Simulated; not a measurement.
# PtAs2Cl6, r2SCAN: a self-consistent calculation at fixed positions

Program: an electronic-structure code (development build), plane waves with its own PAW datasets. The cell is a known structure type with other elements put in, at an estimated volume, with no exact symmetry. It was generated, and needn't be a real material.

## Input

Lengths are in Å, energies in eV and positions fractional. Keys for the starting density, mixing and convergence are left out.

```yaml
crystal:
  lattice:
    - [0.00090953, 4.59598298, 4.59287679]
    - [4.57730319, 0.01340637, 4.58038096]
    - [4.59326963, 4.59945258, -0.00256007]
  atoms:
    - { symbol: Pt, position: [0.981042, 0.019253, 0.003266] }
    - { symbol: As, position: [0.242274, 0.232156, 0.221698] }
    - { symbol: As, position: [0.757282, 0.730192, 0.759027] }
    - { symbol: Cl, position: [0.794015, 0.241791, 0.22804] }
    - { symbol: Cl, position: [0.249198, 0.777187, 0.212492] }
    - { symbol: Cl, position: [0.225271, 0.777954, 0.771289] }
    - { symbol: Cl, position: [0.771802, 0.256737, 0.776915] }
    - { symbol: Cl, position: [0.24796, 0.239614, 0.749427] }
    - { symbol: Cl, position: [0.7361, 0.782904, 0.235382] }
kpoints:
  mp_grid: { grid: [4, 4, 4], shift: [0.0, 0.5, 0.0] }
magnetization:
  spin_polarized: false
scf:
  occupations: { method: fermi_dirac, width: 0.0622 }
  lower_state_search: "off"
hamiltonian:
  pseudopotentials: { kind: paw }
  xc: r2scan
basis:
  ecutwfc: 500
```

## Result

- Free energy: -28763.7111 eV per cell, -3195.9679 eV per atom (its zero depends on the PAW datasets)
- Energy extrapolated to zero smearing: -28763.6710 eV per cell
- Valence electrons: 90
- k-points at the start of the run: 32
- Spin: not polarised

Electrons near each atom are the smooth valence density's integral over a sphere (radii in Å: Pt 1.40, As 1.40, Cl 1.28). The spheres may overlap, only waves up to 11 Å⁻¹ are summed, and the values aren't ionic charges.

| Atom | Electrons |
|---|---|
| Pt 1 | 18.26 |
| As 2 | 13.40 |
| As 3 | 13.39 |
| Cl 4 | 6.49 |
| Cl 5 | 6.33 |
| Cl 6 | 6.35 |
| Cl 7 | 6.60 |
| Cl 8 | 6.27 |
| Cl 9 | 6.29 |

Long-wave Fourier components of the smooth valence density, as its integral over the cell times exp(-iG·r), in electrons:

| h k l | d, Å | Re | Im |
|---|---|---|---|
| 0 0 1 | 5.306 | 22.1 | 0.02 |
| 1 1 1 | 5.302 | 14.2 | -1.42 |
| 1 0 0 | 5.301 | 18.8 | 1.49 |
| 0 1 0 | 5.282 | 18.1 | -2.02 |
| 1 0 1 | 4.591 | 0.41 | 0.64 |
| 1 1 0 | 4.588 | -0.19 | -5.71 |
| 0 1 1 | 4.585 | 0.43 | -6.66 |
| 1 1 2 | 3.250 | 23.8 | 6.48 |
| 2 1 1 | 3.249 | 23.9 | 4.38 |
| 1 0 -1 | 3.248 | 24.6 | 0.08 |
| 0 1 -1 | 3.242 | 24.6 | 1.45 |
| 1 -1 0 | 3.238 | 24.2 | 0.90 |
| 1 2 1 | 3.238 | 23.2 | 4.28 |
| 2 1 2 | 2.772 | 12.5 | 2.67 |

This state isn't known to be the ground state.
